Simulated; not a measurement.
# K4Cl4, LDA with spin-orbit coupling: a self-consistent calculation at fixed positions

Program: an electronic-structure code (development build), plane waves with its own PAW datasets. The cell is strained, with displaced atoms. It was generated, and needn't be a real material.

## Input

Lengths are in Å, energies in eV and positions fractional. Keys for the starting density, mixing and convergence are left out.

```yaml
crystal:
  lattice:
    - [-3.159161, -0.016839, 3.227986]
    - [3.261641, -6.609028, 3.364144]
    - [3.220205, 6.533915, 3.255354]
  atoms:
    - { symbol: K, position: [0.995371, 0.99816, 0.997652] }
    - { symbol: K, position: [0.99939, 0.497651, 0.504271] }
    - { symbol: K, position: [0.495002, 0.993246, 0.495835] }
    - { symbol: K, position: [0.507387, 0.494331, 0.999823] }
    - { symbol: Cl, position: [0.006732, 0.253796, 0.744877] }
    - { symbol: Cl, position: [0.992505, 0.743126, 0.251294] }
    - { symbol: Cl, position: [0.500181, 0.253428, 0.248483] }
    - { symbol: Cl, position: [0.490842, 0.753906, 0.75081] }
kpoints:
  mp_grid: { grid: [4, 3, 3], shift: [0.5, 0.5, 0.5] }
magnetization:
  noncollinear: true
  spin_orbit: true
scf:
  occupations: { method: fermi_dirac }
hamiltonian:
  pseudopotentials: { kind: paw_fr }
  xc: lda
basis:
  ecutwfc: 420
```

## Result

- Free energy: -10176.6383 eV per cell, -1272.0798 eV per atom (its zero depends on the PAW datasets)
- Energy extrapolated to zero smearing: -10176.6383 eV per cell
- Valence electrons: 64
- k-points at the start of the run: 18
- Spin: spinor wavefunctions, with every site's spin moment under 0.01 μB

Electrons near each atom are the smooth valence density's integral over a sphere (radii in Å: K 1.40, Cl 1.28). The spheres may overlap, only waves up to 11 Å⁻¹ are summed, and the values aren't ionic charges.

| Atom | Electrons |
|---|---|
| K 1 | 7.80 |
| K 2 | 7.80 |
| K 3 | 7.80 |
| K 4 | 7.80 |
| Cl 5 | 6.16 |
| Cl 6 | 6.16 |
| Cl 7 | 6.16 |
| Cl 8 | 6.16 |

Long-wave Fourier components of the smooth valence density, as its integral over the cell times exp(-iG·r), in electrons:

| h k l | d, Å | Re | Im |
|---|---|---|---|
| 0 1 0 | 7.628 | -0.43 | 0.02 |
| 0 0 1 | 7.514 | -0.17 | 0.12 |
| 0 1 -1 | 6.571 | 0.01 | -0.39 |
| 0 1 1 | 4.631 | 0.02 | -0.15 |
| 1 0 0 | 4.516 | 0.01 | 0.04 |
| 0 2 -1 | 3.985 | 0.82 | -0.22 |
| 0 1 -2 | 3.936 | 0.86 | -0.81 |
| 1 1 0 | 3.923 | -0.48 | -0.39 |
| 1 0 1 | 3.893 | 0.44 | 1.05 |
| 1 -1 0 | 3.850 | -0.21 | -0.27 |
| 1 0 -1 | 3.848 | -0.96 | 0.22 |
| 0 2 0 | 3.814 | 5.38 | 1.52 |
| 0 0 2 | 3.757 | 5.44 | -0.08 |
| 1 1 -1 | 3.734 | 5.50 | 0.61 |

This state isn't known to be the ground state.
